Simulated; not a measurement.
# ErS2Tl, PBE: a self-consistent calculation at fixed positions

Program: an electronic-structure code (development build), plane waves with its own PAW datasets. The cell is disordered. It was generated, and needn't be a real material.

## Input

Lengths are in Å, energies in eV and positions fractional. Keys for the starting density, mixing and convergence are left out.

```yaml
crystal:
  lattice:
    - [4.353778, -0.411128, 0.399622]
    - [0.624545, 5.395034, -0.448936]
    - [0.032061, -0.150697, 4.800831]
  atoms:
    - { symbol: Er, position: [0.590731, 0.558185, 0.130367] }
    - { symbol: S, position: [0.172321, 0.514917, 0.748888] }
    - { symbol: S, position: [0.060614, 0.286385, 0.329304] }
    - { symbol: Tl, position: [0.007806, 0.890012, 0.521333] }
kpoints:
  mp_grid: { grid: [4, 4, 4], shift: [0.5, 0.0, 0.5] }
magnetization:
  spin_polarized: false
scf:
  occupations: { method: fermi_dirac }
  lower_state_search: "off"
hamiltonian:
  pseudopotentials: { kind: paw }
  xc: pbe
basis:
  ecutwfc: 420
```

## Result

- Free energy: -25335.6251 eV per cell, -6333.9063 eV per atom (its zero depends on the PAW datasets)
- Energy extrapolated to zero smearing: -25335.3334 eV per cell
- Valence electrons: 47
- k-points at the start of the run: 32
- Spin: not polarised

Electrons near each atom are the smooth valence density's integral over a sphere (radii in Å: Er 1.40, S 1.32, Tl 1.40). The spheres may overlap, only waves up to 11 Å⁻¹ are summed, and the values aren't ionic charges.

| Atom | Electrons |
|---|---|
| Er 1 | 19.96 |
| S 2 | 5.34 |
| S 3 | 5.35 |
| Tl 4 | 11.38 |

Long-wave Fourier components of the smooth valence density, as its integral over the cell times exp(-iG·r), in electrons:

| h k l | d, Å | Re | Im |
|---|---|---|---|
| 0 1 0 | 5.413 | -15.3 | 9.22 |
| 0 0 1 | 4.747 | 0.53 | -11.4 |
| 1 0 0 | 4.368 | 0.38 | 3.85 |
| 0 1 -1 | 3.791 | -16.8 | -9.00 |
| 1 1 0 | 3.442 | 12.6 | -7.53 |
| 1 0 1 | 3.393 | -10.0 | 16.0 |
| 0 1 1 | 3.382 | -15.2 | 9.29 |
| 1 -1 0 | 3.358 | 19.7 | -2.71 |
| 1 0 -1 | 3.062 | -24.0 | -2.90 |
| 1 -1 1 | 2.959 | 3.03 | -10.1 |
| 1 1 1 | 2.797 | -11.3 | -15.6 |
| 1 1 -1 | 2.776 | 13.6 | -5.48 |
| 0 2 0 | 2.707 | 11.5 | -2.67 |
| 1 -1 -1 | 2.566 | 5.84 | 11.2 |

This state isn't known to be the ground state.
